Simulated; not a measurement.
# C4K4, a composed functional: a self-consistent calculation at fixed positions

Program: an electronic-structure code (development build), plane waves with its own PAW datasets. The cell is strained, with displaced atoms. It was generated, and needn't be a real material.

## Input

Lengths are in Å, energies in eV and positions fractional. Keys for the starting density, mixing and convergence are left out.

```yaml
crystal:
  lattice:
    - [3.892619, 6.104713, -0.067964]
    - [3.958141, -2.07651, 0.023108]
    - [2.666933, 2.109722, -7.821955]
  atoms:
    - { symbol: C, position: [0.262742, 0.487928, 0.751749] }
    - { symbol: C, position: [0.788775, 0.977764, 0.726373] }
    - { symbol: C, position: [0.235513, 0.979096, 0.250228] }
    - { symbol: C, position: [0.784674, 0.481284, 0.253467] }
    - { symbol: K, position: [0.00575, 0.032441, 0.991205] }
    - { symbol: K, position: [0.509594, 0.447543, 0.968477] }
    - { symbol: K, position: [0.008142, 0.490977, 0.485392] }
    - { symbol: K, position: [0.499011, 0.056872, 0.512768] }
kpoints:
  mp_grid: { grid: [3, 4, 3], shift: [0.5, 0.5, 0.5] }
magnetization:
  spin_polarized: false
scf:
  occupations: { method: gaussian, width: 0.052 }
  lower_state_search: "off"
hamiltonian:
  pseudopotentials: { kind: paw }
  xc: { exchange: r2scan, correlation: pbe }
basis:
  ecutwfc: 500
```

## Result

- Free energy: -7152.1953 eV per cell, -894.0244 eV per atom (its zero depends on the PAW datasets)
- Energy extrapolated to zero smearing: -7152.1803 eV per cell
- Valence electrons: 52
- k-points at the start of the run: 18
- Spin: not polarised

Electrons near each atom are the smooth valence density's integral over a sphere (radii in Å: C 1.06, K 1.40). The spheres may overlap, only waves up to 11 Å⁻¹ are summed, and the values aren't ionic charges.

| Atom | Electrons |
|---|---|
| C 1 | 3.05 |
| C 2 | 3.04 |
| C 3 | 3.02 |
| C 4 | 3.02 |
| K 5 | 7.84 |
| K 6 | 7.82 |
| K 7 | 7.85 |
| K 8 | 7.83 |

Long-wave Fourier components of the smooth valence density, as its integral over the cell times exp(-iG·r), in electrons:

| h k l | d, Å | Re | Im |
|---|---|---|---|
| 0 0 1 | 7.798 | -0.75 | 1.90 |
| 1 0 0 | 6.679 | 1.84 | -0.44 |
| 1 0 1 | 6.409 | -0.02 | -2.98 |
| 0 1 0 | 4.413 | -0.24 | -5.84 |
| 1 0 -1 | 4.328 | 0.04 | 2.46 |
| 1 0 2 | 4.111 | -0.22 | 0.28 |
| 0 1 1 | 4.085 | 0.74 | -0.63 |
| 0 0 2 | 3.899 | 12.5 | 2.52 |
| 1 1 1 | 3.891 | 11.7 | -0.69 |
| 1 1 0 | 3.727 | 0.63 | 2.27 |
| 1 -1 0 | 3.638 | 0.34 | -2.77 |
| 0 1 -1 | 3.635 | -0.19 | -0.88 |
| 2 0 1 | 3.602 | -0.68 | 0.65 |
| 1 -1 1 | 3.423 | 12.0 | 3.70 |

This state isn't known to be the ground state.
